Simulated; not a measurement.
# Sb4Ho2, r2SCAN +U: a self-consistent calculation at fixed positions

Program: an electronic-structure code (development build), plane waves with its own PAW datasets. The cell is a known structure type with other elements put in, at an estimated volume. It was generated, and needn't be a real material.

## Input

Lengths are in Å, energies in eV and positions fractional. Keys for the starting density, mixing and convergence are left out.

```yaml
crystal:
  lattice:
    - [4.263295, 0.0, 0.0]
    - [0.0, 4.263295, 0.0]
    - [0.0, 0.0, 8.982987]
  atoms:
    - { symbol: Sb, position: [0.0, 0.0, 0.0] }
    - { symbol: Sb, position: [0.5, 0.5, 0.0] }
    - { symbol: Ho, position: [0.0, 0.5, 0.275], spin: 4.0 }
    - { symbol: Ho, position: [0.5, 0.0, 0.725], spin: -4.0 }
    - { symbol: Sb, position: [0.0, 0.5, 0.637] }
    - { symbol: Sb, position: [0.5, 0.0, 0.363] }
kpoints:
  mp_grid: { grid: [4, 4, 2], shift: [0.5, 0.5, 0.0] }
magnetization:
  spin_polarized: true
scf:
  occupations: { method: methfessel_paxton, width: 0.167 }
hamiltonian:
  pseudopotentials: { kind: paw }
  xc: r2scan
  hubbard:
    projectors: all-electron-ortho-atomic
    sites: [{ species: Ho, l: f, u_eff: 3.38 }]
basis:
  ecutwfc: 500
```

## Result

- Free energy: -48664.6766 eV per cell, -8110.7794 eV per atom (its zero depends on the PAW datasets)
- Energy extrapolated to zero smearing: -48664.6806 eV per cell
- Valence electrons: 102
- k-points at the start of the run: 16 (the crystal's symmetry wasn't imposed)
- Spin: collinear
- Total spin moment of the cell: about 0.0 μB

Electrons near each atom are the smooth valence density's integral over a sphere (radii in Å: Sb 1.40, Ho 1.40). The spheres may overlap, only waves up to 11 Å⁻¹ are summed, and the values aren't ionic charges. The spin moments are the program's own, from other spheres that don't overlap.

| Atom | Electrons | Spin moment, μB |
|---|---|---|
| Sb 1 | 13.15 | 0.00 |
| Sb 2 | 13.15 | 0.00 |
| Ho 3 | 18.75 | 4.07 |
| Ho 4 | 18.75 | -4.07 |
| Sb 5 | 13.18 | 0.07 |
| Sb 6 | 13.18 | -0.07 |

Long-wave Fourier components of the smooth valence density, as the integral over the cell of the density times exp(-iG·r), in electrons:

| h k l | d, Å | Re | Im |
|---|---|---|---|
| 0 0 1 | 8.983 | 3.46 | 0.00 |
| 0 0 2 | 4.492 | -12.2 | 0.00 |
| 0 1 1 | 3.852 | 0.00 | 14.4 |
| 0 1 -1 | 3.852 | 0.00 | -14.4 |
| 1 0 1 | 3.852 | 0.00 | -14.4 |
| 1 0 -1 | 3.852 | 0.00 | 14.4 |
| 0 1 2 | 3.092 | 0.00 | 9.71 |
| 0 1 -2 | 3.092 | 0.00 | -9.71 |
| 1 0 2 | 3.092 | 0.00 | -9.70 |
| 1 0 -2 | 3.092 | 0.00 | 9.71 |
| 1 1 0 | 3.015 | -26.6 | 0.00 |
| 1 -1 0 | 3.015 | -26.6 | 0.01 |
| 0 0 3 | 2.994 | 44.8 | 0.00 |
| 1 1 1 | 2.858 | 32.1 | 0.00 |

This state isn't known to be the ground state. An open f shell has many self-consistent states, and a run often ends in a higher one.
